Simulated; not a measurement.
# AgTe3, PBE: a self-consistent calculation at fixed positions

Program: an electronic-structure code (development build), plane waves with its own PAW datasets. The cell matches entry 1509559 of the Crystallography Open Database, at 1.036 times its volume per atom.

## Input

Lengths are in Å, energies in eV and positions fractional. Keys for the starting density, mixing and convergence are left out.

```yaml
crystal:
  lattice:
    - [4.373801, 2.525218, 1.778186]
    - [-4.373801, 2.525218, 1.778186]
    - [0.0, -5.050427, 1.778186]
  atoms:
    - { symbol: Ag, position: [0.0, 0.0, 0.0] }
    - { symbol: Te, position: [0.5085, 0.0069, 0.5085] }
    - { symbol: Te, position: [0.5085, 0.5085, 0.0069] }
    - { symbol: Te, position: [0.0069, 0.5085, 0.5085] }
kpoints:
  mp_grid: { grid: [4, 4, 4], shift: [0.0, 0.0, 0.0] }
magnetization:
  spin_polarized: false
scf:
  occupations: { method: fermi_dirac }
  lower_state_search: "off"
hamiltonian:
  pseudopotentials: { kind: paw }
  xc: pbe
basis:
  ecutwfc: 420
```

## Result

- Free energy: -28530.7782 eV per cell, -7132.6945 eV per atom (its zero depends on the PAW datasets)
- Energy extrapolated to zero smearing: -28530.7526 eV per cell
- Valence electrons: 67
- k-points at the start of the run: 13
- Spin: not polarised

Electrons near each atom are the smooth valence density's integral over a sphere (radii in Å: Ag 1.40, Te 1.40). The spheres may overlap, only waves up to 11 Å⁻¹ are summed, and the values aren't ionic charges.

| Atom | Electrons |
|---|---|
| Ag 1 | 17.88 |
| Te 2 | 13.98 |
| Te 3 | 13.98 |
| Te 4 | 13.98 |

Long-wave Fourier components of the smooth valence density, as the integral over the cell of the density times exp(-iG·r), in electrons:

| h k l | d, Å | Re | Im |
|---|---|---|---|
| 0 1 -1 | 4.374 | 3.41 | 0.00 |
| 1 0 -1 | 4.374 | 3.41 | 0.00 |
| 1 -1 0 | 4.374 | 3.41 | 0.00 |
| 0 1 0 | 4.362 | 3.44 | 0.76 |
| 1 0 0 | 4.362 | 3.44 | 0.76 |
| 0 0 1 | 4.362 | 3.44 | 0.76 |
| 1 1 -1 | 3.088 | 41.6 | -1.43 |
| 1 -1 1 | 3.088 | 41.6 | -1.43 |
| 1 -1 -1 | 3.088 | 41.6 | 1.43 |
| 1 1 -2 | 2.525 | 2.98 | -0.32 |
| 1 -2 1 | 2.525 | 2.98 | -0.32 |
| 2 -1 -1 | 2.525 | 2.98 | 0.32 |
| 0 2 -1 | 2.523 | 2.98 | 0.19 |
| 1 -2 0 | 2.523 | 2.98 | -0.19 |

This state isn't known to be the ground state.
